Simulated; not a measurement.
# Pb4Pd4O8, PBE: a self-consistent calculation at fixed positions

Program: an electronic-structure code (development build), plane waves with its own PAW datasets. The cell is strained, with displaced atoms. It was generated, and needn't be a real material.

## Input

Lengths are in Å, energies in eV and positions fractional. Keys for the starting density, mixing and convergence are left out.

```yaml
crystal:
  lattice:
    - [-0.000131, 5.558281, 4.74391]
    - [4.796834, -2.770144, 2.361276]
    - [4.79034, 2.764408, -2.354817]
  atoms:
    - { symbol: Pb, position: [0.004417, 0.741948, 0.251008] }
    - { symbol: Pb, position: [0.51007, 0.256346, 0.745982] }
    - { symbol: Pb, position: [0.485344, 0.751985, 0.255405] }
    - { symbol: Pb, position: [0.990336, 0.231792, 0.779771] }
    - { symbol: Pd, position: [0.253602, 0.239611, 0.247042] }
    - { symbol: Pd, position: [0.749259, 0.746068, 0.764272] }
    - { symbol: Pd, position: [0.257661, 0.74212, 0.749738] }
    - { symbol: Pd, position: [0.754728, 0.242494, 0.246492] }
    - { symbol: O, position: [0.009699, 0.352296, 0.349692] }
    - { symbol: O, position: [0.502608, 0.85422, 0.848449] }
    - { symbol: O, position: [0.242118, 0.394601, 0.894882] }
    - { symbol: O, position: [0.749133, 0.892307, 0.407628] }
    - { symbol: O, position: [0.010376, 0.656541, 0.652552] }
    - { symbol: O, position: [0.486143, 0.12633, 0.145685] }
    - { symbol: O, position: [0.25386, 0.119073, 0.59274] }
    - { symbol: O, position: [0.758037, 0.633674, 0.083793] }
kpoints:
  mp_grid: { grid: [3, 3, 3], shift: [0.0, 0.0, 0.5] }
magnetization:
  spin_polarized: false
scf:
  occupations: { method: fermi_dirac }
  lower_state_search: "off"
hamiltonian:
  pseudopotentials: { kind: paw }
  xc: pbe
basis:
  ecutwfc: 420
```

## Result

- Free energy: -80048.4633 eV per cell, -5003.0290 eV per atom (its zero depends on the PAW datasets)
- Energy extrapolated to zero smearing: -80048.4278 eV per cell
- Valence electrons: 176
- k-points at the start of the run: 14
- Spin: not polarised

Electrons near each atom are the smooth valence density's integral over a sphere (radii in Å: Pb 1.40, Pd 1.40, O 0.95). The spheres may overlap, only waves up to 11 Å⁻¹ are summed, and the values aren't ionic charges.

| Atom | Electrons |
|---|---|
| Pb 1 | 12.01 |
| Pb 2 | 11.97 |
| Pb 3 | 12.01 |
| Pb 4 | 11.94 |
| Pd 5 | 17.52 |
| Pd 6 | 17.63 |
| Pd 7 | 17.42 |
| Pd 8 | 17.19 |
| O 9 | 5.60 |
| O 10 | 5.64 |
| O 11 | 5.64 |
| O 12 | 5.60 |
| O 13 | 5.61 |
| O 14 | 5.67 |
| O 15 | 5.60 |
| O 16 | 5.67 |

Long-wave Fourier components of the smooth valence density, as the integral over the cell of the density times exp(-iG·r), in electrons:

| h k l | d, Å | Re | Im |
|---|---|---|---|
| 1 0 0 | 7.216 | -0.28 | -1.06 |
| 0 1 0 | 5.752 | 2.20 | 1.16 |
| 0 0 1 | 5.742 | 3.41 | 0.52 |
| 1 -1 0 | 4.803 | -0.58 | 2.16 |
| 1 0 1 | 4.798 | -0.54 | 0.88 |
| 0 1 1 | 4.794 | -28.7 | -2.91 |
| 1 1 0 | 4.244 | -23.8 | 0.23 |
| 1 0 -1 | 4.239 | -17.8 | 3.22 |
| 1 1 1 | 3.993 | -3.02 | 0.60 |
| 1 -1 -1 | 3.992 | 1.80 | -0.39 |
| 2 0 0 | 3.608 | -17.5 | 3.22 |
| 0 1 -1 | 3.590 | 17.7 | 2.38 |
| 1 -1 1 | 3.438 | 0.13 | 3.08 |
| 2 -1 0 | 3.247 | 0.76 | 1.26 |

This state isn't known to be the ground state.
